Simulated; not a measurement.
# Bi2O6Pb2, LDA: a self-consistent calculation at fixed positions

Program: an electronic-structure code (development build), plane waves with its own PAW datasets. The cell is a known structure type with other elements put in, at an estimated volume. It was generated, and needn't be a real material.

## Input

Lengths are in Å, energies in eV and positions fractional. Keys for the starting density, mixing and convergence are left out.

```yaml
crystal:
  lattice:
    - [2.927115, 5.069906, 0.0]
    - [-2.927115, 5.069906, 0.0]
    - [0.0, -3.379937, 4.862079]
  atoms:
    - { symbol: Bi, position: [0.0, 0.0, 0.0] }
    - { symbol: Bi, position: [0.5, 0.5, 0.5] }
    - { symbol: O, position: [0.4907, 0.4354, 0.8743] }
    - { symbol: O, position: [0.9482, 0.4907, 0.8743] }
    - { symbol: O, position: [0.4354, 0.9482, 0.8743] }
    - { symbol: O, position: [0.4482, 0.9354, 0.3743] }
    - { symbol: O, position: [0.9354, 0.9907, 0.3743] }
    - { symbol: O, position: [0.9907, 0.4482, 0.3743] }
    - { symbol: Pb, position: [0.2222, 0.2222, 0.6666] }
    - { symbol: Pb, position: [0.7222, 0.7222, 0.1666] }
kpoints:
  mp_grid: { grid: [4, 4, 4], shift: [0.0, 0.0, 0.5] }
magnetization:
  spin_polarized: false
scf:
  occupations: { method: fermi_dirac }
  lower_state_search: "off"
hamiltonian:
  pseudopotentials: { kind: paw }
  xc: lda
basis:
  ecutwfc: 420
```

## Result

- Free energy: -50699.1264 eV per cell, -5069.9126 eV per atom (its zero depends on the PAW datasets)
- Energy extrapolated to zero smearing: -50699.0858 eV per cell
- Valence electrons: 94
- k-points at the start of the run: 10
- Spin: not polarised

Electrons near each atom are the smooth valence density's integral over a sphere (radii in Å: Bi 1.40, O 0.95, Pb 1.40). The spheres may overlap, only waves up to 11 Å⁻¹ are summed, and the values aren't ionic charges.

| Atom | Electrons |
|---|---|
| Bi 1 | 12.55 |
| Bi 2 | 12.55 |
| O 3 | 5.65 |
| O 4 | 5.65 |
| O 5 | 5.65 |
| O 6 | 5.65 |
| O 7 | 5.65 |
| O 8 | 5.65 |
| Pb 9 | 12.64 |
| Pb 10 | 12.64 |

Long-wave Fourier components of the smooth valence density, as its integral over the cell times exp(-iG·r), in electrons:

| h k l | d, Å | Re | Im |
|---|---|---|---|
| 1 1 0 | 4.163 | -5.76 | -12.8 |
| 0 1 -1 | 4.163 | -5.76 | 12.8 |
| 1 0 -1 | 4.163 | -5.76 | 12.8 |
| 0 1 1 | 2.960 | 21.4 | 2.58 |
| 1 0 1 | 2.960 | 21.4 | 2.58 |
| 1 1 -2 | 2.960 | 21.4 | -2.58 |
| 1 2 -1 | 2.927 | 20.7 | 0.00 |
| 1 -1 0 | 2.927 | 20.7 | 0.00 |
| 2 1 -1 | 2.927 | 20.7 | 0.00 |
| 1 2 0 | 2.508 | 3.81 | -3.75 |
| 2 1 0 | 2.508 | -3.81 | 3.75 |
| 1 2 -2 | 2.508 | -3.81 | -3.75 |
| 1 -1 1 | 2.508 | 3.81 | -3.75 |
| 1 -1 -1 | 2.508 | -3.81 | -3.75 |

This state isn't known to be the ground state.
